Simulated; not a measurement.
# Br4F2, r2SCAN: a self-consistent calculation at fixed positions

Program: an electronic-structure code (development build), plane waves with its own PAW datasets. The cell is a known structure type with other elements put in, at an estimated volume. It was generated, and needn't be a real material.

## Input

Lengths are in Å, energies in eV and positions fractional. Keys for the starting density, mixing and convergence are left out.

```yaml
crystal:
  lattice:
    - [0.0, 4.101113, 4.101113]
    - [4.101113, 0.0, 4.101113]
    - [4.101113, 4.101113, 0.0]
  atoms:
    - { symbol: Br, position: [0.625, 0.625, 0.625] }
    - { symbol: Br, position: [0.125, 0.625, 0.625] }
    - { symbol: Br, position: [0.625, 0.625, 0.125] }
    - { symbol: Br, position: [0.625, 0.125, 0.625] }
    - { symbol: F, position: [0.0, 0.0, 0.0] }
    - { symbol: F, position: [0.25, 0.25, 0.25] }
kpoints:
  mp_grid: { grid: [4, 4, 4], shift: [0.0, 0.0, 0.0] }
magnetization:
  spin_polarized: false
scf:
  occupations: { method: fermi_dirac }
  lower_state_search: "off"
hamiltonian:
  pseudopotentials: { kind: paw }
  xc: r2scan
basis:
  ecutwfc: 500
```

## Result

- Free energy: -12782.1004 eV per cell, -2130.3501 eV per atom (its zero depends on the PAW datasets)
- Energy extrapolated to zero smearing: -12781.9214 eV per cell
- Valence electrons: 42
- k-points at the start of the run: 8
- Spin: not polarised

Electrons near each atom are the smooth valence density's integral over a sphere (radii in Å: Br 1.40, F 0.96). The spheres may overlap, only waves up to 11 Å⁻¹ are summed, and the values aren't ionic charges.

| Atom | Electrons |
|---|---|
| Br 1 | 5.76 |
| Br 2 | 5.76 |
| Br 3 | 5.76 |
| Br 4 | 5.76 |
| F 5 | 6.51 |
| F 6 | 6.51 |

Long-wave Fourier components of the smooth valence density, as its integral over the cell times exp(-iG·r), in electrons:

| h k l | d, Å | Re | Im |
|---|---|---|---|
| 0 0 1 | 4.736 | -0.10 | 0.10 |
| 0 1 0 | 4.736 | -0.10 | 0.10 |
| 1 0 0 | 4.736 | -0.10 | 0.10 |
| 1 1 1 | 4.736 | -0.10 | -0.10 |
| 0 1 -1 | 2.900 | 10.7 | 0.00 |
| 1 0 -1 | 2.900 | 10.7 | 0.00 |
| 1 1 2 | 2.900 | 10.7 | 0.00 |
| 1 2 1 | 2.900 | 10.7 | 0.00 |
| 1 -1 0 | 2.900 | 10.7 | 0.00 |
| 2 1 1 | 2.900 | 10.7 | 0.00 |
| 0 1 2 | 2.473 | 7.30 | 7.30 |
| 0 2 1 | 2.473 | 7.30 | 7.30 |
| 1 0 2 | 2.473 | 7.30 | 7.30 |
| 1 1 -1 | 2.473 | 7.30 | -7.30 |

This state isn't known to be the ground state.
